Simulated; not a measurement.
# CdVO3, PBE0: a self-consistent calculation at fixed positions

Program: an electronic-structure code (development build), plane waves with its own PAW datasets. The cell is a known structure type with other elements put in, then strained and with its atoms displaced. It was generated, and needn't be a real material.

## Input

Lengths are in Å, energies in eV and positions fractional. Keys for the starting density, mixing and convergence are left out.

```yaml
crystal:
  lattice:
    - [3.743162, -0.015517, 0.001819]
    - [-0.015517, 3.75502, 0.017288]
    - [0.002244, 0.021334, 4.655425]
  atoms:
    - { symbol: Cd, position: [0.949012, 0.038508, 0.980148], spin: 0.0 }
    - { symbol: V, position: [0.542625, 0.515501, 0.572944], spin: 2.0 }
    - { symbol: O, position: [0.57833, 0.471232, 0.219414], spin: 0.0 }
    - { symbol: O, position: [0.45719, 0.056787, 0.664019], spin: 0.0 }
    - { symbol: O, position: [0.023161, 0.506713, 0.65614], spin: 0.0 }
kpoints:
  mp_grid: { grid: [5, 5, 4], shift: [0, 0, 0] }
magnetization:
  spin_polarized: true
scf:
  occupations: { method: cold, width: 0.2722 }
hamiltonian:
  pseudopotentials: { kind: paw }
  xc: pbe0
basis:
  ecutwfc: 420
```

## Result

- Free energy: -12871.4579 eV per cell, -2574.2916 eV per atom (its zero depends on the PAW datasets)
- Energy extrapolated to zero smearing: -12871.4579 eV per cell
- Valence electrons: 51
- k-points at the start of the run: 51
- Spin: collinear
- Total spin moment of the cell: about 1.0 μB

Electrons near each atom are the smooth valence density's integral over a sphere (radii in Å: Cd 1.40, V 1.40, O 0.95). The spheres may overlap, only waves up to 11 Å⁻¹ are summed, and the values aren't ionic charges. The spin moments are the program's own, from other spheres that don't overlap.

| Atom | Electrons | Spin moment, μB |
|---|---|---|
| Cd 1 | 18.47 | 0.01 |
| V 2 | 13.88 | 0.69 |
| O 3 | 5.74 | -0.05 |
| O 4 | 5.77 | 0.01 |
| O 5 | 5.78 | 0.03 |

Long-wave Fourier components of the smooth valence density, as its integral over the cell times exp(-iG·r), in electrons:

| h k l | d, Å | Re | Im |
|---|---|---|---|
| 0 0 1 | 4.655 | 2.28 | 10.6 |
| 0 1 0 | 3.755 | 0.18 | -5.24 |
| 1 0 0 | 3.743 | 1.14 | 7.57 |
| 0 1 1 | 2.936 | 19.9 | -0.96 |
| 1 0 1 | 2.918 | 20.5 | 5.67 |
| 1 0 -1 | 2.916 | 16.2 | 1.53 |
| 0 1 -1 | 2.910 | 18.9 | -5.62 |
| 1 -1 0 | 2.662 | 13.4 | 0.71 |
| 1 1 0 | 2.640 | 14.8 | -1.77 |
| 0 0 2 | 2.328 | 8.28 | -10.6 |
| 1 -1 -1 | 2.317 | 8.29 | 11.6 |
| 1 -1 1 | 2.305 | 6.52 | 2.97 |
| 1 1 1 | 2.304 | 8.72 | -3.14 |
| 1 1 -1 | 2.289 | 10.7 | 7.56 |

This state isn't known to be the ground state. A hybrid can settle in a wrong state on a partly filled d or f shell, so these values are doubtful.
